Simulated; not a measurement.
# Cs2Cl6Cu2, a composed functional +U: a self-consistent calculation at fixed positions

Program: an electronic-structure code (development build), plane waves with its own PAW datasets. The cell is a slab in vacuum. It was generated, and needn't be a real material.

## Input

Lengths are in Å, energies in eV and positions fractional. Keys for the starting density, mixing and convergence are left out.

```yaml
crystal:
  lattice:
    - [4.783551, 0.0, 0.0]
    - [0.034612, -4.755062, 0.0]
    - [0.0, 0.0, 24.0596312]
  atoms:
    - { symbol: Cs, position: [0.494888, 0.494896, 0.45327977], spin: 0.0 }
    - { symbol: Cs, position: [0.514219, 0.477453, 0.6456983], spin: 0.0 }
    - { symbol: Cl, position: [0.5069, 0.007488, 0.35328887], spin: 0.0 }
    - { symbol: Cl, position: [0.505406, 0.967659, 0.55136641], spin: 0.0 }
    - { symbol: Cl, position: [0.008185, 0.995164, 0.45598094], spin: 0.0 }
    - { symbol: Cl, position: [0.006584, 0.976879, 0.64671113], spin: 0.0 }
    - { symbol: Cl, position: [0.000297, 0.49125, 0.35418117], spin: 0.0 }
    - { symbol: Cl, position: [0.012061, 0.498903, 0.54972403], spin: 0.0 }
    - { symbol: Cu, position: [0.979057, 0.996504, 0.35404156], spin: 1.0 }
    - { symbol: Cu, position: [0.998663, 0.995148, 0.55485668], spin: 1.0 }
kpoints:
  mp_grid: { grid: [4, 4, 1], shift: [0.0, 0.0, 0.0] }
magnetization:
  spin_polarized: true
scf:
  occupations: { method: cold, width: 0.0226 }
hamiltonian:
  pseudopotentials: { kind: paw }
  xc: { exchange: { rpw86: 0.59, rpbe: 0.41 }, correlation: pbe }
  hubbard:
    projectors: all-electron-ortho-atomic
    sites: [{ species: Cu, l: d, u_eff: 2.3 }]
efield:
  axis: 3
  dipole_correction: true
  amplitude: -0.242
basis:
  ecutwfc: 420
```

## Result

- Free energy: -31251.9888 eV per cell, -3125.1989 eV per atom (its zero depends on the PAW datasets)
- Energy extrapolated to zero smearing: -31251.9886 eV per cell
- Valence electrons: 98
- k-points at the start of the run: 10
- Spin: collinear
- Total spin moment of the cell: about 1.0 μB

Electrons near each atom are the smooth valence density's integral over a sphere (radii in Å: Cs 1.40, Cl 1.28, Cu 1.40). The spheres may overlap, only waves up to 11 Å⁻¹ are summed, and the values aren't ionic charges. The spin moments are the program's own, from other spheres that don't overlap.

| Atom | Electrons | Spin moment, μB |
|---|---|---|
| Cs 1 | 6.73 | 0.00 |
| Cs 2 | 6.71 | 0.00 |
| Cl 3 | 6.22 | 0.10 |
| Cl 4 | 6.30 | 0.03 |
| Cl 5 | 6.25 | 0.08 |
| Cl 6 | 6.28 | 0.04 |
| Cl 7 | 6.21 | 0.11 |
| Cl 8 | 6.30 | 0.03 |
| Cu 9 | 18.36 | 0.28 |
| Cu 10 | 18.67 | 0.21 |

Long-wave Fourier components of the smooth valence density, as its integral over the cell times exp(-iG·r), in electrons:

| h k l | d, Å | Re | Im |
|---|---|---|---|
| 0 0 1 | 24.060 | -75.5 | -7.22 |
| 0 0 2 | 12.030 | 25.5 | 4.65 |
| 0 0 3 | 8.020 | 15.7 | 9.09 |
| 0 0 4 | 6.015 | -24.1 | -25.4 |
| 0 0 5 | 4.812 | 5.85 | 32.6 |
| 1 0 0 | 4.783 | 32.8 | 2.17 |
| 0 1 0 | 4.755 | 32.8 | 1.35 |
| 1 0 1 | 4.692 | -23.8 | -8.45 |
| 1 0 -1 | 4.692 | -27.0 | 6.18 |
| 0 1 1 | 4.665 | -26.0 | -8.72 |
| 0 1 -1 | 4.665 | -24.6 | 6.06 |
| 1 0 2 | 4.445 | 6.64 | 4.03 |
| 1 0 -2 | 4.445 | 10.4 | -6.26 |
| 0 1 2 | 4.422 | 9.26 | 6.35 |

This state isn't known to be the ground state.
